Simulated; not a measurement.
# Ni2B2O2, r2SCAN: a self-consistent calculation at fixed positions

Program: an electronic-structure code (development build), plane waves with its own PAW datasets. The cell is a known structure type with other elements put in, at an estimated volume. It was generated, and needn't be a real material.

## Input

Lengths are in Å, energies in eV and positions fractional. Keys for the starting density, mixing and convergence are left out.

```yaml
crystal:
  lattice:
    - [2.93286728, 0.0, 0.0]
    - [0.0, 2.93286728, 0.0]
    - [0.0, 0.0, 5.48340889]
  atoms:
    - { symbol: Ni, position: [0.0, 0.5, 0.635] }
    - { symbol: Ni, position: [0.5, 0.0, 0.365] }
    - { symbol: B, position: [0.0, 0.5, 0.17] }
    - { symbol: B, position: [0.5, 0.0, 0.83] }
    - { symbol: O, position: [0.0, 0.0, 0.0] }
    - { symbol: O, position: [0.5, 0.5, 0.0] }
kpoints:
  mp_grid: { grid: [6, 6, 4], shift: [0.0, 0.0, 0.5] }
magnetization:
  spin_polarized: false
scf:
  occupations: { method: fermi_dirac, width: 0.0132 }
  lower_state_search: "off"
hamiltonian:
  pseudopotentials: { kind: paw }
  xc: r2scan
basis:
  ecutwfc: 500
```

## Result

- Free energy: -13133.7059 eV per cell, -2188.9510 eV per atom (its zero depends on the PAW datasets)
- Energy extrapolated to zero smearing: -13133.7044 eV per cell
- Valence electrons: 54
- k-points at the start of the run: 20
- Spin: not polarised

Electrons near each atom are the smooth valence density's integral over a sphere (radii in Å: Ni 1.38, B 1.15, O 0.95). The spheres may overlap, only waves up to 11 Å⁻¹ are summed, and the values aren't ionic charges.

| Atom | Electrons |
|---|---|
| Ni 1 | 17.76 |
| Ni 2 | 17.76 |
| B 3 | 3.12 |
| B 4 | 3.12 |
| O 5 | 5.91 |
| O 6 | 5.91 |

Long-wave Fourier components of the smooth valence density, as its integral over the cell times exp(-iG·r), in electrons:

| h k l | d, Å | Re | Im |
|---|---|---|---|
| 0 0 1 | 5.483 | -8.73 | 0.00 |
| 0 0 2 | 2.742 | 3.96 | 0.00 |
| 0 1 1 | 2.586 | 0.00 | -17.2 |
| 0 1 -1 | 2.586 | 0.00 | 17.2 |
| 1 0 1 | 2.586 | 0.00 | 17.2 |
| 1 0 -1 | 2.586 | 0.00 | -17.2 |
| 1 1 0 | 2.074 | -16.2 | 0.00 |
| 1 -1 0 | 2.074 | -16.2 | 0.00 |
| 0 1 2 | 2.003 | 0.00 | 21.6 |
| 0 1 -2 | 2.003 | 0.00 | -21.6 |
| 1 0 2 | 2.003 | 0.00 | -21.6 |
| 1 0 -2 | 2.003 | 0.00 | 21.6 |
| 1 1 1 | 1.940 | 19.2 | 0.00 |
| 1 1 -1 | 1.940 | 19.2 | 0.00 |

This state isn't known to be the ground state.
